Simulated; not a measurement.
# AsI3Ca2Se2P2, r2SCAN: a self-consistent calculation at fixed positions

Program: an electronic-structure code (development build), plane waves with its own PAW datasets. The cell is a stack of two films. It was generated, and needn't be a real material.

## Input

Lengths are in Å, energies in eV and positions fractional. Keys for the starting density, mixing and convergence are left out.

```yaml
crystal:
  lattice:
    - [4.343239, -0.096385, 0.01349]
    - [0.162293, -7.067621, 0.021757]
    - [0.033794, -0.032368, 10.961912]
  atoms:
    - { symbol: As, position: [0.093871, 0.941534, 0.094257] }
    - { symbol: I, position: [0.589798, 0.439901, 0.092818] }
    - { symbol: Ca, position: [0.597731, 0.070111, 0.267811] }
    - { symbol: Ca, position: [0.077912, 0.670723, 0.303857] }
    - { symbol: Se, position: [0.913472, 0.646103, 0.674796] }
    - { symbol: Se, position: [0.406265, 0.644746, 0.950902] }
    - { symbol: I, position: [0.393132, 0.345974, 0.568445] }
    - { symbol: I, position: [0.902529, 0.360782, 0.859933] }
    - { symbol: P, position: [0.920706, 0.077266, 0.481737] }
    - { symbol: P, position: [0.405723, 0.074424, 0.758835] }
kpoints:
  mp_grid: { grid: [4, 3, 2], shift: [0.5, 0.5, 0.0] }
magnetization:
  spin_polarized: false
scf:
  occupations: { method: fermi_dirac }
  lower_state_search: "off"
hamiltonian:
  pseudopotentials: { kind: paw }
  xc: r2scan
basis:
  ecutwfc: 500
```

## Result

- Free energy: -43560.0511 eV per cell, -4356.0051 eV per atom (its zero depends on the PAW datasets)
- Energy extrapolated to zero smearing: -43559.8933 eV per cell
- Valence electrons: 128
- k-points at the start of the run: 12
- Spin: not polarised

Electrons near each atom are the smooth valence density's integral over a sphere (radii in Å: As 1.40, I 1.40, Ca 1.40, Se 1.40, P 1.39). The spheres may overlap, only waves up to 11 Å⁻¹ are summed, and the values aren't ionic charges.

| Atom | Electrons |
|---|---|
| As 1 | 13.83 |
| I 2 | 15.31 |
| Ca 3 | 8.42 |
| Ca 4 | 8.29 |
| Se 5 | 14.68 |
| Se 6 | 15.10 |
| I 7 | 14.91 |
| I 8 | 14.97 |
| P 9 | 4.04 |
| P 10 | 3.78 |

Long-wave Fourier components of the smooth valence density, as its integral over the cell times exp(-iG·r), in electrons:

| h k l | d, Å | Re | Im |
|---|---|---|---|
| 0 0 1 | 10.962 | 20.4 | 6.77 |
| 0 1 0 | 7.062 | -26.2 | -1.27 |
| 0 1 1 | 5.953 | -1.96 | -12.8 |
| 0 1 -1 | 5.921 | -11.0 | 30.0 |
| 0 0 2 | 5.481 | 6.55 | -17.6 |
| 0 1 2 | 4.342 | -7.84 | -5.03 |
| 1 0 0 | 4.340 | 0.89 | -0.32 |
| 0 1 -2 | 4.318 | -10.5 | -5.00 |
| 1 0 1 | 4.043 | -7.77 | 8.86 |
| 1 0 -1 | 4.027 | -0.75 | -6.75 |
| 1 1 0 | 3.774 | 18.1 | 7.93 |
| 0 0 3 | 3.654 | 6.00 | 8.36 |
| 1 -1 0 | 3.625 | 1.56 | -21.3 |
| 1 1 1 | 3.578 | 42.5 | -49.1 |

This state isn't known to be the ground state.
